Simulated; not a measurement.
# IrS4Cu2Ge, PBE: a self-consistent calculation at fixed positions

Program: an electronic-structure code (development build), plane waves with its own PAW datasets. The cell is a known structure type with other elements put in, at an estimated volume. It was generated, and needn't be a real material.

## Input

Lengths are in Å, energies in eV and positions fractional. Keys for the starting density, mixing and convergence are left out.

```yaml
crystal:
  lattice:
    - [0.0, 5.280601, 0.0]
    - [5.280601, 0.0, 0.0]
    - [2.6403, 2.6403, -5.220523]
  atoms:
    - { symbol: Ir, position: [0.0, 0.0, 0.0] }
    - { symbol: S, position: [0.387, 0.387, 0.736] }
    - { symbol: S, position: [0.613, 0.123, 0.264] }
    - { symbol: S, position: [0.877, 0.877, 0.736] }
    - { symbol: S, position: [0.123, 0.613, 0.264] }
    - { symbol: Cu, position: [0.75, 0.25, 0.5] }
    - { symbol: Cu, position: [0.25, 0.75, 0.5] }
    - { symbol: Ge, position: [0.5, 0.5, 0.0] }
kpoints:
  mp_grid: { grid: [4, 4, 4], shift: [0.0, 0.0, 0.0] }
magnetization:
  spin_polarized: false
scf:
  occupations: { method: fermi_dirac }
  lower_state_search: "off"
hamiltonian:
  pseudopotentials: { kind: paw }
  xc: pbe
basis:
  ecutwfc: 420
```

## Result

- Free energy: -33089.7308 eV per cell, -4136.2163 eV per atom (its zero depends on the PAW datasets)
- Energy extrapolated to zero smearing: -33089.6329 eV per cell
- Valence electrons: 93
- k-points at the start of the run: 13
- Spin: not polarised

Electrons near each atom are the smooth valence density's integral over a sphere (radii in Å: Ir 1.40, S 1.32, Cu 1.40, Ge 1.40). The spheres may overlap, only waves up to 11 Å⁻¹ are summed, and the values aren't ionic charges.

| Atom | Electrons |
|---|---|
| Ir 1 | 16.11 |
| S 2 | 5.55 |
| S 3 | 5.55 |
| S 4 | 5.55 |
| S 5 | 5.55 |
| Cu 6 | 19.01 |
| Cu 7 | 19.01 |
| Ge 8 | 13.25 |

Long-wave Fourier components of the smooth valence density, as its integral over the cell times exp(-iG·r), in electrons:

| h k l | d, Å | Re | Im |
|---|---|---|---|
| 0 0 1 | 5.221 | -9.93 | 0.00 |
| 0 1 0 | 4.712 | 1.49 | 0.00 |
| 1 0 0 | 4.712 | 1.49 | 0.00 |
| 0 1 1 | 4.712 | 1.49 | 0.00 |
| 1 0 1 | 4.712 | 1.49 | 0.00 |
| 1 1 1 | 3.734 | -9.15 | 0.00 |
| 1 -1 0 | 3.734 | -9.15 | 0.00 |
| 1 1 0 | 3.037 | 48.9 | 10.5 |
| 1 1 2 | 3.037 | 48.9 | -10.5 |
| 1 -1 1 | 3.037 | 48.9 | 10.5 |
| 1 -1 -1 | 3.037 | 48.9 | -10.5 |
| 0 1 2 | 2.906 | 0.49 | 0.00 |
| 0 1 -1 | 2.906 | 0.49 | 0.00 |
| 1 0 2 | 2.906 | 0.49 | 0.00 |

This state isn't known to be the ground state.
